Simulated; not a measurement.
# MnSe, a composed functional: a self-consistent calculation at fixed positions

Program: an electronic-structure code (development build), plane waves with its own PAW datasets. The cell is a known structure type with other elements put in, at an estimated volume. It was generated, and needn't be a real material.

## Input

Lengths are in Å, energies in eV and positions fractional. Keys for the starting density, mixing and convergence are left out.

```yaml
crystal:
  lattice:
    - [0.0, 2.766493, 2.766493]
    - [2.766493, 0.0, 2.766493]
    - [2.766493, 2.766493, 0.0]
  atoms:
    - { symbol: Mn, position: [0.0, 0.0, 0.0], spin: 4.5 }
    - { symbol: Se, position: [0.25, 0.25, 0.25], spin: 0.0 }
kpoints:
  mp_grid: { grid: [6, 6, 6], shift: [0, 0, 0] }
magnetization:
  spin_polarized: true
scf:
  occupations: { method: fermi_dirac }
hamiltonian:
  pseudopotentials: { kind: paw }
  xc:
    exchange: pbe
    correlation: pbe
    exx: { coeff: 0.46, omega: 0.261 }
basis:
  ecutwfc: 420
```

## Result

- Free energy: -9371.9066 eV per cell, -4685.9533 eV per atom (its zero depends on the PAW datasets)
- Energy extrapolated to zero smearing: -9371.9066 eV per cell
- Valence electrons: 31
- k-points at the start of the run: 16
- Spin: collinear
- Total spin moment of the cell: about 5.0 μB

Electrons near each atom are the smooth valence density's integral over a sphere (radii in Å: Mn 1.40, Se 1.40). The spheres may overlap, only waves up to 11 Å⁻¹ are summed, and the values aren't ionic charges. The spin moments are the program's own, from other spheres that don't overlap.

| Atom | Electrons | Spin moment, μB |
|---|---|---|
| Mn 1 | 14.29 | 4.38 |
| Se 2 | 15.48 | 0.05 |

Long-wave Fourier components of the smooth valence density, as its integral over the cell times exp(-iG·r), in electrons:

| h k l | d, Å | Re | Im |
|---|---|---|---|
| 0 0 1 | 3.195 | 10.7 | -11.4 |
| 0 1 0 | 3.195 | 10.7 | -11.4 |
| 1 0 0 | 3.195 | 10.7 | -11.4 |
| 1 1 1 | 3.195 | 10.7 | 11.4 |
| 0 1 1 | 2.767 | -0.52 | 0.00 |
| 1 0 1 | 2.767 | -0.52 | 0.00 |
| 1 1 0 | 2.767 | -0.52 | 0.00 |
| 1 2 1 | 1.956 | 15.0 | 0.00 |
| 2 1 1 | 1.956 | 15.0 | 0.00 |
| 0 1 -1 | 1.956 | 15.0 | 0.00 |
| 1 0 -1 | 1.956 | 15.0 | 0.00 |
| 1 1 2 | 1.956 | 15.0 | 0.00 |
| 1 -1 0 | 1.956 | 15.0 | 0.00 |
| 0 1 2 | 1.668 | 6.15 | 6.32 |

This state isn't known to be the ground state.
